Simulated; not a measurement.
# U2Pt2, PBE: a self-consistent calculation at fixed positions

Program: an electronic-structure code (development build), plane waves with its own PAW datasets. The cell matches entry 1522357 of the Crystallography Open Database, at 1.025 times its volume per atom.

## Input

Lengths are in Å, energies in eV and positions fractional. Keys for the starting density, mixing and convergence are left out.

```yaml
crystal:
  lattice:
    - [1.86656569, 5.43990735, 0.0]
    - [1.86656569, -5.43990735, 0.0]
    - [0.0, 0.0, -4.42672965]
  atoms:
    - { symbol: U, position: [0.138, 0.862, 0.75] }
    - { symbol: U, position: [0.862, 0.138, 0.25] }
    - { symbol: Pt, position: [0.4111, 0.5889, 0.75] }
    - { symbol: Pt, position: [0.5889, 0.4111, 0.25] }
kpoints:
  mp_grid: { grid: [5, 5, 4], shift: [0.0, 0.0, 0.0] }
magnetization:
  spin_polarized: true
scf:
  occupations: { method: fermi_dirac }
hamiltonian:
  pseudopotentials: { kind: paw }
  xc: pbe
basis:
  ecutwfc: 420
```

## Result

- Free energy: -53229.2620 eV per cell, -13307.3155 eV per atom (its zero depends on the PAW datasets)
- Energy extrapolated to zero smearing: -53229.0452 eV per cell
- Valence electrons: 64
- k-points at the start of the run: 27
- Spin: collinear
- Total spin moment of the cell: about 4.6 μB

Electrons near each atom are the smooth valence density's integral over a sphere (radii in Å: U 1.40, Pt 1.40). The spheres may overlap, only waves up to 11 Å⁻¹ are summed, and the values aren't ionic charges. The spin moments are the program's own, from other spheres that don't overlap.

| Atom | Electrons | Spin moment, μB |
|---|---|---|
| U 1 | 10.91 | 1.99 |
| U 2 | 10.91 | 1.99 |
| Pt 3 | 17.12 | -0.07 |
| Pt 4 | 17.12 | -0.07 |

Long-wave Fourier components of the smooth valence density, as the integral over the cell of the density times exp(-iG·r), in electrons:

| h k l | d, Å | Re | Im |
|---|---|---|---|
| 1 -1 0 | 5.440 | 10.1 | 0.00 |
| 0 1 0 | 3.531 | -12.1 | 0.00 |
| 1 0 0 | 3.531 | -12.1 | 0.00 |
| 1 -1 1 | 3.433 | -8.70 | 0.00 |
| 1 -1 -1 | 3.433 | 8.70 | 0.00 |
| 0 1 1 | 2.760 | -17.8 | 0.00 |
| 0 1 -1 | 2.760 | 17.8 | 0.00 |
| 1 0 1 | 2.760 | 17.8 | 0.00 |
| 1 0 -1 | 2.760 | -17.8 | 0.00 |
| 2 -2 0 | 2.720 | -20.9 | 0.00 |
| 1 -2 0 | 2.601 | -5.13 | 0.00 |
| 2 -1 0 | 2.601 | -5.13 | 0.00 |
| 2 -2 1 | 2.317 | -14.6 | 0.00 |
| 2 -2 -1 | 2.317 | 14.6 | 0.00 |

This state isn't known to be the ground state. An open f shell has many self-consistent states, and a run often ends in a higher one.
